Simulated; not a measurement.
# Pr4Au2As4O2, PBE: a self-consistent calculation at fixed positions

Program: an electronic-structure code (development build), plane waves with its own PAW datasets. The cell is a known structure type with other elements put in, then strained and with its atoms displaced. It was generated, and needn't be a real material.

## Input

Lengths are in Å, energies in eV and positions fractional. Keys for the starting density, mixing and convergence are left out.

```yaml
crystal:
  lattice:
    - [-0.008636, 4.274789, -0.035169]
    - [7.988811, -2.152751, 0.00063]
    - [-1.069657, 2.201933, -7.427316]
  atoms:
    - { symbol: Pr, position: [0.143136, 0.95459, 0.680792] }
    - { symbol: Pr, position: [0.862773, 0.037497, 0.30859] }
    - { symbol: Pr, position: [0.17742, 0.616186, 0.2701] }
    - { symbol: Pr, position: [0.838193, 0.384602, 0.732035] }
    - { symbol: Au, position: [0.426915, 0.689728, 0.869589] }
    - { symbol: Au, position: [0.586886, 0.299664, 0.124638] }
    - { symbol: As, position: [0.145509, 0.265907, 0.966435] }
    - { symbol: As, position: [0.83973, 0.729425, 0.02954] }
    - { symbol: As, position: [0.538866, 0.640641, 0.542806] }
    - { symbol: As, position: [0.449971, 0.350467, 0.460572] }
    - { symbol: O, position: [0.277027, 0.924682, 0.366465] }
    - { symbol: O, position: [0.720706, 0.075043, 0.627045] }
kpoints:
  mp_grid: { grid: [5, 3, 3], shift: [0.5, 0.5, 0.5] }
magnetization:
  spin_polarized: false
scf:
  occupations: { method: fermi_dirac }
  lower_state_search: "off"
hamiltonian:
  pseudopotentials: { kind: paw }
  xc: pbe
basis:
  ecutwfc: 420
```

## Result

- Free energy: -74608.1670 eV per cell, -6217.3473 eV per atom (its zero depends on the PAW datasets)
- Energy extrapolated to zero smearing: -74607.2762 eV per cell
- Valence electrons: 162
- k-points at the start of the run: 23
- Spin: not polarised

Electrons near each atom are the smooth valence density's integral over a sphere (radii in Å: Pr 1.40, Au 1.40, As 1.40, O 0.95). The spheres may overlap, only waves up to 11 Å⁻¹ are summed, and the values aren't ionic charges.

| Atom | Electrons |
|---|---|
| Pr 1 | 10.43 |
| Pr 2 | 10.43 |
| Pr 3 | 10.45 |
| Pr 4 | 10.46 |
| Au 5 | 18.11 |
| Au 6 | 18.08 |
| As 7 | 14.35 |
| As 8 | 14.36 |
| As 9 | 14.39 |
| As 10 | 14.34 |
| O 11 | 5.65 |
| O 12 | 5.64 |

Long-wave Fourier components of the smooth valence density, as its integral over the cell times exp(-iG·r), in electrons:

| h k l | d, Å | Re | Im |
|---|---|---|---|
| 0 1 0 | 7.906 | -17.1 | -0.34 |
| 0 0 1 | 7.411 | 5.60 | 0.64 |
| 0 1 -1 | 5.830 | 2.58 | 1.20 |
| 0 1 1 | 5.064 | -17.1 | -2.11 |
| 1 -1 1 | 4.032 | -15.4 | 1.55 |
| 1 0 0 | 3.995 | -18.5 | 0.37 |
| 0 2 0 | 3.953 | -29.5 | -1.79 |
| 1 0 1 | 3.953 | 16.3 | 2.44 |
| 1 -1 0 | 3.923 | 17.7 | 1.40 |
| 0 2 -1 | 3.710 | -42.1 | -1.44 |
| 0 0 2 | 3.706 | 15.3 | -0.44 |
| 0 1 -2 | 3.552 | -1.83 | -0.49 |
| 1 -2 1 | 3.314 | 25.2 | -3.14 |
| 0 2 1 | 3.301 | -33.8 | -1.22 |

This state isn't known to be the ground state.
